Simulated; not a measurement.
# CdYb, PBEsol: a self-consistent calculation at fixed positions

Program: an electronic-structure code (development build), plane waves with its own PAW datasets. The cell is a known structure type with other elements put in, at an estimated volume. It was generated, and needn't be a real material.

## Input

Lengths are in Å, energies in eV and positions fractional. Keys for the starting density, mixing and convergence are left out.

```yaml
crystal:
  lattice:
    - [0.0, 2.973068, 2.973068]
    - [2.973068, 0.0, 2.973068]
    - [2.973068, 2.973068, 0.0]
  atoms:
    - { symbol: Cd, position: [0.0, 0.0, 0.0] }
    - { symbol: Yb, position: [0.5, 0.5, 0.5] }
kpoints:
  mp_grid: { grid: [5, 5, 5], shift: [0.0, 0.0, 0.0] }
magnetization:
  spin_polarized: false
scf:
  occupations: { method: fermi_dirac, width: 0.0917 }
  lower_state_search: "off"
hamiltonian:
  pseudopotentials: { kind: paw }
  xc: pbesol
basis:
  ecutwfc: 420
```

## Result

- Free energy: -21860.5130 eV per cell, -10930.2565 eV per atom (its zero depends on the PAW datasets)
- Energy extrapolated to zero smearing: -21860.4600 eV per cell
- Valence electrons: 44
- k-points at the start of the run: 10
- Spin: not polarised

Electrons near each atom are the smooth valence density's integral over a sphere (radii in Å: Cd 1.40, Yb 1.40). The spheres may overlap, only waves up to 11 Å⁻¹ are summed, and the values aren't ionic charges.

| Atom | Electrons |
|---|---|
| Cd 1 | 18.91 |
| Yb 2 | 22.07 |

Long-wave Fourier components of the smooth valence density, as the integral over the cell of the density times exp(-iG·r), in electrons:

| h k l | d, Å | Re | Im |
|---|---|---|---|
| 0 1 0 | 3.433 | -3.05 | 0.00 |
| 1 0 0 | 3.433 | -3.05 | 0.00 |
| 1 1 1 | 3.433 | -3.05 | 0.00 |
| 0 0 1 | 3.433 | -3.05 | 0.00 |
| 0 1 1 | 2.973 | 29.6 | 0.00 |
| 1 0 1 | 2.973 | 29.6 | 0.00 |
| 1 1 0 | 2.973 | 29.6 | 0.00 |
| 0 1 -1 | 2.102 | 22.4 | 0.00 |
| 1 0 -1 | 2.102 | 22.4 | 0.00 |
| 1 1 2 | 2.102 | 22.4 | 0.00 |
| 1 2 1 | 2.102 | 22.4 | 0.00 |
| 1 -1 0 | 2.102 | 22.4 | 0.00 |
| 2 1 1 | 2.102 | 22.4 | 0.00 |
| 0 1 2 | 1.793 | -2.60 | 0.00 |

This state isn't known to be the ground state.
